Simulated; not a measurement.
# FeSr3O, HSE06: a self-consistent calculation at fixed positions

Program: an electronic-structure code (development build), plane waves with its own PAW datasets. The cell is a known structure type with other elements put in, at an estimated volume. It was generated, and needn't be a real material.

## Input

Lengths are in Å, energies in eV and positions fractional. Keys for the starting density, mixing and convergence are left out.

```yaml
crystal:
  lattice:
    - [5.002714, 0.0, 0.0]
    - [0.0, 5.002714, 0.0]
    - [0.0, 0.0, 5.002714]
  atoms:
    - { symbol: Fe, position: [0.5, 0.5, 0.5], spin: 4.0 }
    - { symbol: Sr, position: [0.5, 0.0, 0.0], spin: 0.0 }
    - { symbol: Sr, position: [0.0, 0.5, 0.0], spin: 0.0 }
    - { symbol: Sr, position: [0.0, 0.0, 0.5], spin: 0.0 }
    - { symbol: O, position: [0.0, 0.0, 0.0], spin: 0.0 }
kpoints:
  mp_grid: { grid: [4, 4, 4], shift: [0, 0, 0] }
magnetization:
  spin_polarized: true
scf:
  occupations: { method: cold, width: 0.1328 }
hamiltonian:
  pseudopotentials: { kind: paw }
  xc: hse06
basis:
  ecutwfc: 420
```

## Result

- Free energy: -15687.8490 eV per cell, -3137.5698 eV per atom (its zero depends on the PAW datasets)
- Energy extrapolated to zero smearing: -15687.8524 eV per cell
- Valence electrons: 52
- k-points at the start of the run: 10
- Spin: collinear
- Total spin moment of the cell: about 3.3 μB

Electrons near each atom are the smooth valence density's integral over a sphere (radii in Å: Fe 1.40, Sr 1.40, O 0.95). The spheres may overlap, only waves up to 11 Å⁻¹ are summed, and the values aren't ionic charges. The spin moments are the program's own, from other spheres that don't overlap.

| Atom | Electrons | Spin moment, μB |
|---|---|---|
| Fe 1 | 15.03 | 3.34 |
| Sr 2 | 8.12 | -0.02 |
| Sr 3 | 8.11 | 0.00 |
| Sr 4 | 8.11 | 0.00 |
| O 5 | 5.72 | 0.00 |

Long-wave Fourier components of the smooth valence density, as its integral over the cell times exp(-iG·r), in electrons:

| h k l | d, Å | Re | Im |
|---|---|---|---|
| 0 0 1 | 5.003 | -1.38 | 0.00 |
| 0 1 0 | 5.003 | -1.38 | 0.00 |
| 1 0 0 | 5.003 | -1.43 | 0.00 |
| 0 1 1 | 3.538 | 11.9 | 0.00 |
| 0 1 -1 | 3.538 | 11.9 | 0.00 |
| 1 0 1 | 3.538 | 11.9 | 0.00 |
| 1 0 -1 | 3.538 | 11.9 | 0.00 |
| 1 1 0 | 3.538 | 11.9 | 0.00 |
| 1 -1 0 | 3.538 | 11.9 | 0.00 |
| 1 1 1 | 2.888 | -19.7 | 0.00 |
| 1 1 -1 | 2.888 | -19.7 | 0.00 |
| 1 -1 1 | 2.888 | -19.7 | 0.00 |
| 1 -1 -1 | 2.888 | -19.7 | 0.00 |
| 0 0 2 | 2.501 | 25.1 | 0.00 |

This state isn't known to be the ground state. A hybrid can settle in a wrong state on a partly filled d or f shell, so these values are doubtful.
